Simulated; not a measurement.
# C4Cu2Rb2, PBE: a self-consistent calculation at fixed positions

Program: an electronic-structure code (development build), plane waves with its own PAW datasets. The cell is strained, with displaced atoms. It was generated, and needn't be a real material.

## Input

Lengths are in Å, energies in eV and positions fractional. Keys for the starting density, mixing and convergence are left out.

```yaml
crystal:
  lattice:
    - [8.82243, -0.016173, 0.028629]
    - [-0.008086, 4.471877, -0.021327]
    - [0.01578, -0.02351, 4.862782]
  atoms:
    - { symbol: C, position: [0.995056, 0.999773, 0.370401] }
    - { symbol: C, position: [0.502868, 0.994423, 0.357103] }
    - { symbol: C, position: [0.005816, 0.003594, 0.636913] }
    - { symbol: C, position: [0.507148, 0.994971, 0.623218] }
    - { symbol: Cu, position: [0.002471, 0.011173, 0.981552] }
    - { symbol: Cu, position: [0.497171, 0.995253, 0.995461] }
    - { symbol: Rb, position: [0.241827, 0.498263, 0.496525] }
    - { symbol: Rb, position: [0.747477, 0.507341, 0.496729] }
kpoints:
  mp_grid: { grid: [2, 4, 4], shift: [0.5, 0.0, 0.0] }
magnetization:
  spin_polarized: false
scf:
  occupations: { method: fermi_dirac }
  lower_state_search: "off"
hamiltonian:
  pseudopotentials: { kind: paw }
  xc: pbe
basis:
  ecutwfc: 420
```

## Result

- Free energy: -20786.0432 eV per cell, -2598.2554 eV per atom (its zero depends on the PAW datasets)
- Energy extrapolated to zero smearing: -20786.0430 eV per cell
- Valence electrons: 72
- k-points at the start of the run: 16
- Spin: not polarised

Electrons near each atom are the smooth valence density's integral over a sphere (radii in Å: C 1.06, Cu 1.40, Rb 1.40). The spheres may overlap, only waves up to 11 Å⁻¹ are summed, and the values aren't ionic charges.

| Atom | Electrons |
|---|---|
| C 1 | 4.17 |
| C 2 | 4.30 |
| C 3 | 4.41 |
| C 4 | 4.25 |
| Cu 5 | 19.22 |
| Cu 6 | 19.18 |
| Rb 7 | 7.43 |
| Rb 8 | 7.42 |

Long-wave Fourier components of the smooth valence density, as its integral over the cell times exp(-iG·r), in electrons:

| h k l | d, Å | Re | Im |
|---|---|---|---|
| 1 0 0 | 8.822 | 0.27 | -0.38 |
| 0 0 1 | 4.862 | 11.9 | 2.00 |
| 0 1 0 | 4.472 | 34.1 | -0.31 |
| 2 0 0 | 4.411 | 34.0 | -1.17 |
| 1 0 1 | 4.270 | -0.18 | 1.13 |
| 1 0 -1 | 4.247 | -0.46 | -2.48 |
| 1 -1 0 | 3.994 | 0.10 | 1.52 |
| 1 1 0 | 3.983 | -0.56 | -2.25 |
| 0 1 -1 | 3.307 | 32.4 | -3.10 |
| 2 0 1 | 3.278 | 32.9 | 3.16 |
| 0 1 1 | 3.276 | 32.6 | 1.42 |
| 2 0 -1 | 3.257 | 32.0 | -1.33 |
| 2 -1 0 | 3.146 | 48.3 | 0.95 |
| 2 1 0 | 3.135 | 48.1 | -0.33 |

This state isn't known to be the ground state.
